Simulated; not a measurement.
# Ag2Cs2Cl6, r2SCAN: a self-consistent calculation at fixed positions

Program: an electronic-structure code (development build), plane waves with its own PAW datasets. The cell is a slab in vacuum. It was generated, and needn't be a real material.

## Input

Lengths are in Å, energies in eV and positions fractional. Keys for the starting density, mixing and convergence are left out.

```yaml
crystal:
  lattice:
    - [7.798486, 0.0, 0.0]
    - [3.744944, 6.376073, 0.0]
    - [0.0, 0.0, 21.72042004]
  atoms:
    - { symbol: Ag, position: [0.40071, 0.238974, 0.60866319] }
    - { symbol: Ag, position: [0.681924, 0.599542, 0.4702332] }
    - { symbol: Cs, position: [0.042936, 0.909839, 0.53835699] }
    - { symbol: Cs, position: [0.312903, 0.291799, 0.40332544] }
    - { symbol: Cl, position: [0.990188, 0.442558, 0.52884139] }
    - { symbol: Cl, position: [0.363578, 0.755566, 0.41370503] }
    - { symbol: Cl, position: [0.820635, 0.25771, 0.39133682] }
    - { symbol: Cl, position: [0.524401, 0.397186, 0.54487348] }
    - { symbol: Cl, position: [0.523547, 0.953557, 0.54543188] }
    - { symbol: Cl, position: [0.835743, 0.811004, 0.39286552] }
kpoints:
  mp_grid: { grid: [3, 3, 1], shift: [0.0, 0.0, 0.0] }
magnetization:
  spin_polarized: false
scf:
  occupations: { method: fermi_dirac, width: 0.0937 }
  lower_state_search: "off"
hamiltonian:
  pseudopotentials: { kind: paw }
  xc: r2scan
efield:
  axis: 3
  dipole_correction: true
basis:
  ecutwfc: 500
```

## Result

- Free energy: -33090.6934 eV per cell, -3309.0693 eV per atom (its zero depends on the PAW datasets)
- Energy extrapolated to zero smearing: -33090.6286 eV per cell
- Valence electrons: 98
- k-points at the start of the run: 5
- Spin: not polarised

Electrons near each atom are the smooth valence density's integral over a sphere (radii in Å: Ag 1.40, Cs 1.40, Cl 1.28). The spheres may overlap, only waves up to 11 Å⁻¹ are summed, and the values aren't ionic charges.

| Atom | Electrons |
|---|---|
| Ag 1 | 18.05 |
| Ag 2 | 17.80 |
| Cs 3 | 6.67 |
| Cs 4 | 6.67 |
| Cl 5 | 6.19 |
| Cl 6 | 6.14 |
| Cl 7 | 6.04 |
| Cl 8 | 6.23 |
| Cl 9 | 6.24 |
| Cl 10 | 6.05 |

Long-wave Fourier components of the smooth valence density, as its integral over the cell times exp(-iG·r), in electrons:

| h k l | d, Å | Re | Im |
|---|---|---|---|
| 0 0 1 | 21.720 | -85.6 | -1.82 |
| 0 0 2 | 10.860 | 54.4 | 2.12 |
| 0 0 3 | 7.240 | -18.2 | -0.67 |
| 1 0 0 | 6.724 | -21.4 | 6.06 |
| 1 1 0 | 6.581 | -13.2 | -0.21 |
| 1 0 1 | 6.424 | 27.9 | -15.6 |
| 1 0 -1 | 6.424 | 8.25 | 1.01 |
| 0 1 0 | 6.376 | -11.3 | -8.23 |
| 1 1 1 | 6.298 | 0.36 | -2.83 |
| 1 1 -1 | 6.298 | 21.3 | 9.81 |
| 0 1 1 | 6.118 | 23.2 | 7.66 |
| 0 1 -1 | 6.118 | -0.25 | 0.74 |
| 1 0 2 | 5.717 | -25.0 | 22.2 |
| 1 0 -2 | 5.717 | 5.85 | -1.49 |

This state isn't known to be the ground state.
